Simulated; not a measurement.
# ReO6Sr2Bi, r2SCAN: a self-consistent calculation at fixed positions

Program: an electronic-structure code (development build), plane waves with its own PAW datasets. The cell is disordered. It was generated, and needn't be a real material.

## Input

Lengths are in Å, energies in eV and positions fractional. Keys for the starting density, mixing and convergence are left out.

```yaml
crystal:
  lattice:
    - [5.119592, -0.106247, 1.21345]
    - [-0.916982, 5.774421, -0.716024]
    - [-0.389543, 0.426527, 5.040689]
  atoms:
    - { symbol: Re, position: [0.168995, 0.382251, 0.29463] }
    - { symbol: O, position: [0.398174, 0.760024, 0.514958] }
    - { symbol: O, position: [0.63808, 0.875388, 0.722151] }
    - { symbol: O, position: [0.561675, 0.523841, 0.496814] }
    - { symbol: O, position: [0.625275, 0.98383, 0.047263] }
    - { symbol: O, position: [0.843443, 0.696264, 0.808271] }
    - { symbol: O, position: [0.767154, 0.358801, 0.622254] }
    - { symbol: Sr, position: [0.960938, 0.839993, 0.304295] }
    - { symbol: Sr, position: [0.294087, 0.1294, 0.761096] }
    - { symbol: Bi, position: [0.702625, 0.376959, 0.088894] }
kpoints:
  mp_grid: { grid: [4, 3, 4], shift: [0.0, 0.0, 0.0] }
magnetization:
  spin_polarized: false
scf:
  occupations: { method: tetrahedron }
  lower_state_search: "off"
hamiltonian:
  pseudopotentials: { kind: paw }
  xc: r2scan
basis:
  ecutwfc: 500
```

## Result

- Free energy: -33796.2040 eV per cell, -3379.6204 eV per atom (its zero depends on the PAW datasets)
- Valence electrons: 86
- k-points at the start of the run: 26
- Spin: not polarised

Electrons near each atom are the smooth valence density's integral over a sphere (radii in Å: Re 1.40, O 0.95, Sr 1.40, Bi 1.40). The spheres may overlap, only waves up to 11 Å⁻¹ are summed, and the values aren't ionic charges.

| Atom | Electrons |
|---|---|
| Re 1 | 13.41 |
| O 2 | 5.46 |
| O 3 | 5.40 |
| O 4 | 5.52 |
| O 5 | 5.51 |
| O 6 | 5.48 |
| O 7 | 5.52 |
| Sr 8 | 8.11 |
| Sr 9 | 8.14 |
| Bi 10 | 12.94 |

Long-wave Fourier components of the smooth valence density, as its integral over the cell times exp(-iG·r), in electrons:

| h k l | d, Å | Re | Im |
|---|---|---|---|
| 0 1 0 | 5.772 | -9.63 | -4.37 |
| 1 0 0 | 5.098 | -5.59 | 12.0 |
| 0 0 1 | 5.014 | -3.79 | -4.28 |
| 1 -1 0 | 4.262 | 3.15 | -3.72 |
| 1 0 1 | 3.879 | -5.85 | 1.47 |
| 0 1 1 | 3.793 | -1.02 | 2.95 |
| 0 1 -1 | 3.778 | 12.3 | -17.3 |
| 1 1 0 | 3.494 | -7.35 | -3.86 |
| 1 -1 1 | 3.464 | 1.59 | -7.68 |
| 1 0 -1 | 3.333 | 6.76 | 18.6 |
| 1 -1 -1 | 3.067 | -11.6 | -6.59 |
| 1 1 1 | 3.020 | 3.37 | -0.55 |
| 0 2 0 | 2.886 | -1.60 | 20.7 |
| 1 -2 0 | 2.756 | 3.50 | 0.20 |

This state isn't known to be the ground state.
